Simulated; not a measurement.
# Pb2Ir2Be, PBE: a self-consistent calculation at fixed positions

Program: an electronic-structure code (development build), plane waves with its own PAW datasets. The cell is a crystal's, with a point defect. It was generated, and needn't be a real material.

## Input

Lengths are in Å, energies in eV and positions fractional. Keys for the starting density, mixing and convergence are left out.

```yaml
crystal:
  lattice:
    - [4.041949, -0.040434, 0.01348]
    - [-2.055991, 3.514216, -0.04424]
    - [0.018791, -0.060359, 5.710197]
  atoms:
    - { symbol: Pb, position: [0.34827, 0.689548, 0.265029] }
    - { symbol: Pb, position: [0.678758, 0.335208, 0.737063] }
    - { symbol: Ir, position: [0.019627, 0.016039, 0.990179] }
    - { symbol: Ir, position: [0.00131, 0.994873, 0.508352] }
    - { symbol: Be, position: [0.317235, 0.677588, 0.801159] }
kpoints:
  mp_grid: { grid: [5, 5, 3], shift: [0.0, 0.0, 0.5] }
magnetization:
  spin_polarized: false
scf:
  occupations: { method: fermi_dirac }
  lower_state_search: "off"
hamiltonian:
  pseudopotentials: { kind: paw }
  xc: pbe
basis:
  ecutwfc: 420
```

## Result

- Free energy: -47773.1905 eV per cell, -9554.6381 eV per atom (its zero depends on the PAW datasets)
- Energy extrapolated to zero smearing: -47773.1717 eV per cell
- Valence electrons: 64
- k-points at the start of the run: 38
- Spin: not polarised

Electrons near each atom are the smooth valence density's integral over a sphere (radii in Å: Pb 1.40, Ir 1.40, Be 1.31). The spheres may overlap, only waves up to 11 Å⁻¹ are summed, and the values aren't ionic charges.

| Atom | Electrons |
|---|---|
| Pb 1 | 12.30 |
| Pb 2 | 12.60 |
| Ir 3 | 16.17 |
| Ir 4 | 16.26 |
| Be 5 | 2.35 |

Long-wave Fourier components of the smooth valence density, as its integral over the cell times exp(-iG·r), in electrons:

| h k l | d, Å | Re | Im |
|---|---|---|---|
| 0 0 1 | 5.709 | -1.57 | 2.98 |
| 1 -1 0 | 3.529 | 12.9 | -0.06 |
| 0 1 0 | 3.493 | 14.8 | 0.53 |
| 1 0 0 | 3.468 | 13.6 | -1.47 |
| 1 -1 1 | 3.024 | 12.8 | 0.95 |
| 0 1 -1 | 3.008 | -12.5 | -1.19 |
| 1 -1 -1 | 2.980 | -11.4 | -0.47 |
| 1 0 -1 | 2.971 | 12.6 | -3.33 |
| 1 0 1 | 2.958 | -11.5 | 0.73 |
| 0 1 1 | 2.952 | 13.1 | -1.38 |
| 0 0 2 | 2.855 | 4.65 | 0.72 |
| 1 -1 2 | 2.237 | 17.8 | -0.53 |
| 0 1 -2 | 2.234 | 19.8 | -1.03 |
| 1 0 -2 | 2.210 | 16.7 | -1.15 |

This state isn't known to be the ground state.
